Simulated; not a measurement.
# Co3B2CeMgO2H2, r2SCAN: a self-consistent calculation at fixed positions

Program: an electronic-structure code (development build), plane waves with its own PAW datasets. The cell is a stack of two films. It was generated, and needn't be a real material.

## Input

Lengths are in Å, energies in eV and positions fractional. Keys for the starting density, mixing and convergence are left out.

```yaml
crystal:
  lattice:
    - [3.17359, 0.062058, -0.002772]
    - [-0.913596, -5.328598, 0.119937]
    - [-0.006694, -0.168788, 7.570549]
  atoms:
    - { symbol: Co, position: [0.068952, 0.391535, 0.372225] }
    - { symbol: Co, position: [0.055839, 0.873122, 0.374864] }
    - { symbol: Co, position: [0.060221, 0.153163, 0.105955] }
    - { symbol: B, position: [0.553772, 0.116322, 0.284478] }
    - { symbol: B, position: [0.556719, 0.626382, 0.468692] }
    - { symbol: Ce, position: [0.544529, 0.641004, 0.085349] }
    - { symbol: Mg, position: [0.229621, 0.39374, 0.777771] }
    - { symbol: O, position: [0.853635, 0.637493, 0.806771] }
    - { symbol: O, position: [0.622099, 0.159864, 0.747102] }
    - { symbol: H, position: [0.933483, 0.792888, 0.761328] }
    - { symbol: H, position: [0.529551, 0.029486, 0.812391] }
kpoints:
  mp_grid: { grid: [6, 4, 3], shift: [0.5, 0.0, 0.5] }
magnetization:
  spin_polarized: false
scf:
  occupations: { method: fermi_dirac }
  lower_state_search: standard
hamiltonian:
  pseudopotentials: { kind: paw }
  xc: r2scan
basis:
  ecutwfc: 500
```

## Result

- Free energy: -25390.9638 eV per cell, -2308.2694 eV per atom (its zero depends on the PAW datasets)
- Energy extrapolated to zero smearing: -25390.8340 eV per cell
- Valence electrons: 93
- k-points at the start of the run: 36
- Spin: not polarised

Electrons near each atom are the smooth valence density's integral over a sphere (radii in Å: Co 1.39, B 1.15, Ce 1.40, Mg 1.40, O 0.95, H 0.66). The spheres may overlap, only waves up to 11 Å⁻¹ are summed, and the values aren't ionic charges.

| Atom | Electrons |
|---|---|
| Co 1 | 16.92 |
| Co 2 | 17.03 |
| Co 3 | 16.89 |
| B 4 | 2.86 |
| B 5 | 2.68 |
| Ce 6 | 9.49 |
| Mg 7 | 9.62 |
| O 8 | 6.02 |
| O 9 | 6.00 |
| H 10 | 1.29 |
| H 11 | 1.45 |

Long-wave Fourier components of the smooth valence density, as its integral over the cell times exp(-iG·r), in electrons:

| h k l | d, Å | Re | Im |
|---|---|---|---|
| 0 0 1 | 7.565 | -0.55 | -19.3 |
| 0 1 0 | 5.306 | -4.12 | -9.90 |
| 0 1 1 | 4.438 | 2.72 | -15.0 |
| 0 1 -1 | 4.255 | 1.77 | 2.61 |
| 0 0 2 | 3.782 | -11.6 | 16.4 |
| 0 1 2 | 3.147 | -5.78 | -2.72 |
| 1 0 0 | 3.117 | 28.7 | -12.2 |
| 0 1 -2 | 3.017 | 12.3 | 15.2 |
| 1 -1 0 | 2.941 | 13.6 | 9.46 |
| 1 0 1 | 2.889 | -16.4 | -16.3 |
| 1 0 -1 | 2.876 | 0.44 | 23.2 |
| 1 -1 -1 | 2.758 | 6.46 | 13.3 |
| 1 -1 1 | 2.723 | 15.2 | -0.21 |
| 0 2 0 | 2.653 | -3.35 | 5.25 |

This state isn't known to be the ground state.
